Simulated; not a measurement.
# Sm4Sn2Ge4, PBEsol: a self-consistent calculation at fixed positions

Program: an electronic-structure code (development build), plane waves with its own PAW datasets. The cell is a known structure type with other elements put in, then strained and with its atoms displaced. It was generated, and needn't be a real material.

## Input

Lengths are in Å, energies in eV and positions fractional. Keys for the starting density, mixing and convergence are left out.

```yaml
crystal:
  lattice:
    - [7.48895, 0.028925, 0.008548]
    - [0.028925, 7.571318, 0.014096]
    - [0.004901, 0.008081, 4.387205]
  atoms:
    - { symbol: Sm, position: [0.173694, 0.704266, 0.531842] }
    - { symbol: Sm, position: [0.322921, 0.165824, 0.535297] }
    - { symbol: Sm, position: [0.82295, 0.319582, 0.498955] }
    - { symbol: Sm, position: [0.693432, 0.800137, 0.475429] }
    - { symbol: Sn, position: [0.989242, 0.004457, 0.955297] }
    - { symbol: Sn, position: [0.504491, 0.499416, 0.021746] }
    - { symbol: Ge, position: [0.375734, 0.886041, 0.976913] }
    - { symbol: Ge, position: [0.125141, 0.406675, 0.021086] }
    - { symbol: Ge, position: [0.612935, 0.125957, 0.020242] }
    - { symbol: Ge, position: [0.872667, 0.622356, 0.006498] }
kpoints:
  mp_grid: { grid: [3, 3, 4], shift: [0.5, 0.5, 0.5] }
magnetization:
  spin_polarized: false
scf:
  occupations: { method: cold, width: 0.2766 }
  lower_state_search: "off"
hamiltonian:
  pseudopotentials: { kind: paw }
  xc: pbesol
basis:
  ecutwfc: 420
```

## Result

- Free energy: -61481.3121 eV per cell, -6148.1312 eV per atom (its zero depends on the PAW datasets)
- Energy extrapolated to zero smearing: -61480.6394 eV per cell
- Valence electrons: 148
- k-points at the start of the run: 18
- Spin: not polarised

Electrons near each atom are the smooth valence density's integral over a sphere (radii in Å: Sm 1.40, Sn 1.40, Ge 1.40). The spheres may overlap, only waves up to 11 Å⁻¹ are summed, and the values aren't ionic charges.

| Atom | Electrons |
|---|---|
| Sm 1 | 13.73 |
| Sm 2 | 13.70 |
| Sm 3 | 13.70 |
| Sm 4 | 13.72 |
| Sn 5 | 12.23 |
| Sn 6 | 12.22 |
| Ge 7 | 13.03 |
| Ge 8 | 12.95 |
| Ge 9 | 12.99 |
| Ge 10 | 13.09 |

Long-wave Fourier components of the smooth valence density, as its integral over the cell times exp(-iG·r), in electrons:

| h k l | d, Å | Re | Im |
|---|---|---|---|
| 0 1 0 | 7.571 | 0.29 | 2.75 |
| 1 0 0 | 7.489 | 0.73 | 1.37 |
| 1 1 0 | 5.345 | -11.3 | -0.30 |
| 1 -1 0 | 5.304 | -12.2 | -6.19 |
| 0 0 1 | 4.387 | 20.8 | 2.70 |
| 0 1 1 | 3.802 | -3.36 | 5.18 |
| 0 1 -1 | 3.790 | -1.44 | -6.57 |
| 1 0 1 | 3.789 | 4.57 | 2.75 |
| 0 2 0 | 3.786 | -3.85 | -2.08 |
| 1 0 -1 | 3.782 | -8.93 | -3.39 |
| 2 0 0 | 3.744 | -6.00 | 2.10 |
| 1 1 1 | 3.398 | 3.46 | 7.61 |
| 1 2 0 | 3.389 | 4.63 | -2.16 |
| 1 1 -1 | 3.384 | 0.14 | 0.15 |

This state isn't known to be the ground state.
